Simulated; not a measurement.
# Cu2P2, r2SCAN +U: a self-consistent calculation at fixed positions

Program: an electronic-structure code (development build), plane waves with its own PAW datasets. The cell is a known structure type with other elements put in, at an estimated volume. It was generated, and needn't be a real material.

## Input

Lengths are in Å, energies in eV and positions fractional. Keys for the starting density, mixing and convergence are left out.

```yaml
crystal:
  lattice:
    - [4.84708243, 2.42354121, 2.42354121]
    - [2.42354121, 4.84708243, 2.42354121]
    - [2.42354121, 2.42354121, 4.84708243]
  atoms:
    - { symbol: Cu, position: [0.0, 0.0, 0.0], spin: 2.0 }
    - { symbol: Cu, position: [0.5, 0.5, 0.5], spin: 2.0 }
    - { symbol: P, position: [0.25, 0.25, 0.25] }
    - { symbol: P, position: [0.75, 0.75, 0.75] }
kpoints:
  mp_grid: { grid: [6, 6, 6], shift: [0.0, 0.0, 0.0] }
magnetization:
  spin_polarized: true
scf:
  occupations: { method: fermi_dirac, width: 0.0941 }
hamiltonian:
  pseudopotentials: { kind: paw }
  xc: r2scan
  hubbard:
    projectors: all-electron-ortho-atomic
    sites: [{ species: Cu, l: d, u_eff: 2.78 }]
basis:
  ecutwfc: 500
```

## Result

- Free energy: -14779.0103 eV per cell, -3694.7526 eV per atom (its zero depends on the PAW datasets)
- Energy extrapolated to zero smearing: -14778.9888 eV per cell
- Valence electrons: 48
- k-points at the start of the run: 32
- Spin: collinear, with every site's spin moment under 0.01 μB

Electrons near each atom are the smooth valence density's integral over a sphere (radii in Å: Cu 1.40, P 1.39). The spheres may overlap, only waves up to 11 Å⁻¹ are summed, and the values aren't ionic charges.

| Atom | Electrons |
|---|---|
| Cu 1 | 18.84 |
| Cu 2 | 18.84 |
| P 3 | 4.62 |
| P 4 | 4.62 |

Long-wave Fourier components of the smooth valence density, as its integral over the cell times exp(-iG·r), in electrons:

| h k l | d, Å | Re | Im |
|---|---|---|---|
| 0 1 1 | 2.799 | 25.3 | 0.00 |
| 1 0 1 | 2.799 | 25.3 | 0.00 |
| 1 1 0 | 2.799 | 25.3 | 0.00 |
| 2 2 2 | 2.799 | 25.3 | 0.00 |
| 2 1 1 | 2.424 | 27.8 | 0.00 |
| 1 1 2 | 2.424 | 27.8 | 0.00 |
| 1 2 1 | 2.424 | 27.8 | 0.00 |
| 0 1 -1 | 1.714 | 19.8 | 0.00 |
| 1 0 -1 | 1.714 | 19.8 | 0.00 |
| 1 -1 0 | 1.714 | 19.8 | 0.00 |
| 3 2 3 | 1.714 | 19.8 | 0.00 |
| 2 3 3 | 1.714 | 19.8 | 0.00 |
| 3 3 2 | 1.714 | 19.8 | 0.00 |
| 2 0 0 | 1.462 | 17.1 | 0.00 |

This state isn't known to be the ground state.
